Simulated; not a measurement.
# ZnLiTb, PBEsol with spin-orbit coupling: a self-consistent calculation at fixed positions

Program: an electronic-structure code (development build), plane waves with its own PAW datasets. The cell is a known structure type with other elements put in, then strained and with its atoms displaced. It was generated, and needn't be a real material.

## Input

Lengths are in Å, energies in eV and positions fractional. Keys for the starting density, mixing and convergence are left out.

```yaml
crystal:
  lattice:
    - [-0.145828, 3.115364, 3.029549]
    - [3.13612, -0.205494, 3.089215]
    - [3.041946, 3.080856, -0.11132]
  atoms:
    - { symbol: Zn, position: [0.999759, 0.991075, 0.001285] }
    - { symbol: Li, position: [0.256269, 0.215186, 0.284165] }
    - { symbol: Tb, position: [0.49899, 0.514226, 0.488233], spin: 6, spin_axis: [0.70237, 0.71135, -0.0257] }
kpoints:
  mp_grid: { grid: [5, 5, 5], shift: [0.5, 0.5, 0.0] }
magnetization:
  noncollinear: true
  spin_orbit: true
scf:
  occupations: { method: methfessel_paxton, width: 0.0148 }
hamiltonian:
  pseudopotentials: { kind: paw_fr }
  xc: pbesol
basis:
  ecutwfc: 420
```

## Result

- Free energy: -13331.1428 eV per cell, -4443.7143 eV per atom (its zero depends on the PAW datasets)
- Energy extrapolated to zero smearing: -13331.1428 eV per cell
- Valence electrons: 34
- k-points at the start of the run: 125
- Spin: spinor wavefunctions
- Total spin moment of the cell: about (3.2, 3.3, 4.2) μB

Electrons near each atom are the smooth valence density's integral over a sphere (radii in Å: Zn 1.40, Li 1.40, Tb 1.40). The spheres may overlap, only waves up to 11 Å⁻¹ are summed, and the values aren't ionic charges. The spin moments are the program's own, under a smooth weight round each atom that overlaps its neighbours', so an atom can show some of a neighbour's spin and they needn't add up to the total.

| Atom | Electrons | Spin moment (x, y, z), μB |
|---|---|---|
| Zn 1 | 11.23 | 0.02, 0.02, 0.03 |
| Li 2 | 3.08 | 0.05, 0.05, 0.06 |
| Tb 3 | 16.75 | 2.90, 2.95, 3.78 |

Long-wave Fourier components of the smooth valence density, as its integral over the cell times exp(-iG·r), in electrons:

| h k l | d, Å | Re | Im |
|---|---|---|---|
| 0 1 0 | 3.781 | -3.44 | -0.31 |
| 1 0 0 | 3.688 | -3.94 | -2.13 |
| 0 0 1 | 3.639 | -4.22 | -3.04 |
| 1 1 1 | 3.470 | -3.52 | 2.55 |
| 1 0 1 | 3.190 | 18.8 | 1.37 |
| 0 1 1 | 3.155 | 18.6 | 0.24 |
| 1 1 0 | 3.111 | 18.4 | -0.79 |
| 1 -1 0 | 2.334 | 17.8 | 0.11 |
| 0 1 -1 | 2.291 | 17.3 | -0.39 |
| 1 0 -1 | 2.237 | 17.2 | -0.27 |
| 1 2 1 | 2.194 | 16.9 | 0.14 |
| 2 1 1 | 2.168 | 16.8 | 0.21 |
| 1 1 2 | 2.163 | 16.7 | 0.46 |
| 1 -1 1 | 1.987 | -1.92 | -2.95 |

This state isn't known to be the ground state. An open f shell has many self-consistent states, and a run often ends in a higher one.
